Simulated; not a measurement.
# Cs2Br2F8, r2SCAN: a self-consistent calculation at fixed positions

Program: an electronic-structure code (development build), plane waves with its own PAW datasets. The cell is strained, with displaced atoms. It was generated, and needn't be a real material.

## Input

Lengths are in Å, energies in eV and positions fractional. Keys for the starting density, mixing and convergence are left out.

```yaml
crystal:
  lattice:
    - [-0.023907, 6.524983, 0.011948]
    - [5.406238, -0.019395, 0.001302]
    - [2.689717, 3.242008, -5.983186]
  atoms:
    - { symbol: Cs, position: [0.216546, 0.219302, 0.565187] }
    - { symbol: Cs, position: [0.788578, 0.78491, 0.432531] }
    - { symbol: Br, position: [0.499264, 0.997076, 0.004248] }
    - { symbol: Br, position: [0.000657, 0.50527, 0.999272] }
    - { symbol: F, position: [0.346511, 0.83995, 0.314113] }
    - { symbol: F, position: [0.655097, 0.15516, 0.690142] }
    - { symbol: F, position: [0.300516, 0.611479, 0.776605] }
    - { symbol: F, position: [0.913993, 0.61073, 0.778865] }
    - { symbol: F, position: [0.69476, 0.381722, 0.223598] }
    - { symbol: F, position: [0.079493, 0.384732, 0.222673] }
    - { symbol: F, position: [0.774793, 0.000904, 0.003484] }
    - { symbol: F, position: [0.224014, 0.000261, 0.002089] }
kpoints:
  mp_grid: { grid: [3, 4, 3], shift: [0.0, 0.5, 0.5] }
magnetization:
  spin_polarized: false
scf:
  occupations: { method: fermi_dirac }
  lower_state_search: "off"
hamiltonian:
  pseudopotentials: { kind: paw }
  xc: r2scan
basis:
  ecutwfc: 500
```

## Result

- Free energy: -23432.6877 eV per cell, -1952.7240 eV per atom (its zero depends on the PAW datasets)
- Energy extrapolated to zero smearing: -23432.6877 eV per cell
- Valence electrons: 88
- k-points at the start of the run: 18
- Spin: not polarised

Electrons near each atom are the smooth valence density's integral over a sphere (radii in Å: Cs 1.40, Br 1.40, F 0.96). The spheres may overlap, only waves up to 11 Å⁻¹ are summed, and the values aren't ionic charges.

| Atom | Electrons |
|---|---|
| Cs 1 | 6.70 |
| Cs 2 | 6.70 |
| Br 3 | 7.21 |
| Br 4 | 7.21 |
| F 5 | 6.73 |
| F 6 | 6.72 |
| F 7 | 6.75 |
| F 8 | 6.75 |
| F 9 | 6.74 |
| F 10 | 6.75 |
| F 11 | 6.77 |
| F 12 | 6.77 |

Long-wave Fourier components of the smooth valence density, as the integral over the cell of the density times exp(-iG·r), in electrons:

| h k l | d, Å | Re | Im |
|---|---|---|---|
| 0 0 1 | 5.990 | 11.4 | -0.38 |
| 1 0 0 | 5.739 | 4.63 | 0.15 |
| 1 0 1 | 5.721 | 4.48 | 0.29 |
| 0 1 0 | 4.928 | 2.85 | -0.10 |
| 0 1 1 | 4.927 | 2.57 | -0.48 |
| 1 -1 0 | 4.178 | -17.4 | 0.17 |
| 1 1 1 | 4.148 | -17.2 | -0.39 |
| 1 -1 -1 | 3.430 | -8.74 | -0.21 |
| 1 -1 1 | 3.424 | -7.93 | -0.10 |
| 1 1 0 | 3.414 | -8.08 | 0.26 |
| 1 0 -1 | 3.412 | 4.61 | 0.11 |
| 1 1 2 | 3.406 | -8.18 | -0.03 |
| 1 0 2 | 3.401 | 4.76 | -0.28 |
| 2 0 1 | 3.262 | -3.36 | -0.94 |

This state isn't known to be the ground state.
